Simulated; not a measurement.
# O4Cs2Er2, r2SCAN: a self-consistent calculation at fixed positions

Program: an electronic-structure code (development build), plane waves with its own PAW datasets. The cell is a known structure type with other elements put in, at an estimated volume. It was generated, and needn't be a real material.

## Input

Lengths are in Å, energies in eV and positions fractional. Keys for the starting density, mixing and convergence are left out.

```yaml
crystal:
  lattice:
    - [3.668076, 0.0, 0.0]
    - [-1.834038, 3.176651, 0.0]
    - [0.0, 0.0, 13.705337]
  atoms:
    - { symbol: O, position: [0.3333, 0.6667, 0.43] }
    - { symbol: O, position: [0.6666, 0.3333, 0.93] }
    - { symbol: O, position: [0.3333, 0.6667, 0.07] }
    - { symbol: O, position: [0.6667, 0.3334, 0.57] }
    - { symbol: Cs, position: [0.6667, 0.3333, 0.25] }
    - { symbol: Cs, position: [0.3334, 0.6667, 0.75] }
    - { symbol: Er, position: [0.0, 0.0, 0.5] }
    - { symbol: Er, position: [0.0, 0.0, 0.0] }
kpoints:
  mp_grid: { grid: [6, 6, 2], shift: [0.0, 0.0, 0.0] }
magnetization:
  spin_polarized: false
scf:
  occupations: { method: fermi_dirac }
  lower_state_search: standard
hamiltonian:
  pseudopotentials: { kind: paw }
  xc: r2scan
basis:
  ecutwfc: 500
```

## Result

- Free energy: -37849.5067 eV per cell, -4731.1883 eV per atom (its zero depends on the PAW datasets)
- Energy extrapolated to zero smearing: -37849.1619 eV per cell
- Valence electrons: 86
- k-points at the start of the run: 40
- Spin: not polarised

Electrons near each atom are the smooth valence density's integral over a sphere (radii in Å: O 0.95, Cs 1.40, Er 1.40). The spheres may overlap, only waves up to 11 Å⁻¹ are summed, and the values aren't ionic charges.

| Atom | Electrons |
|---|---|
| O 1 | 5.64 |
| O 2 | 5.65 |
| O 3 | 5.65 |
| O 4 | 5.64 |
| Cs 5 | 6.72 |
| Cs 6 | 6.72 |
| Er 7 | 19.98 |
| Er 8 | 19.98 |

Long-wave Fourier components of the smooth valence density, as its integral over the cell times exp(-iG·r), in electrons:

| h k l | d, Å | Re | Im |
|---|---|---|---|
| 0 0 2 | 6.853 | 40.7 | 0.00 |
| 0 0 4 | 3.426 | 34.9 | 0.00 |
| 0 1 0 | 3.177 | 17.0 | 0.00 |
| 1 0 0 | 3.177 | 17.0 | 0.00 |
| 1 -1 0 | 3.177 | 17.0 | 0.00 |
| 0 1 1 | 3.095 | 1.50 | 0.00 |
| 0 1 -1 | 3.095 | -1.50 | 0.00 |
| 1 0 1 | 3.095 | -1.50 | 0.00 |
| 1 0 -1 | 3.095 | 1.50 | 0.00 |
| 1 -1 1 | 3.095 | 1.50 | 0.00 |
| 1 -1 -1 | 3.095 | -1.50 | 0.00 |
| 0 1 2 | 2.882 | 25.3 | 0.00 |
| 0 1 -2 | 2.882 | 25.3 | 0.00 |
| 1 0 2 | 2.882 | 25.3 | 0.00 |

This state isn't known to be the ground state.
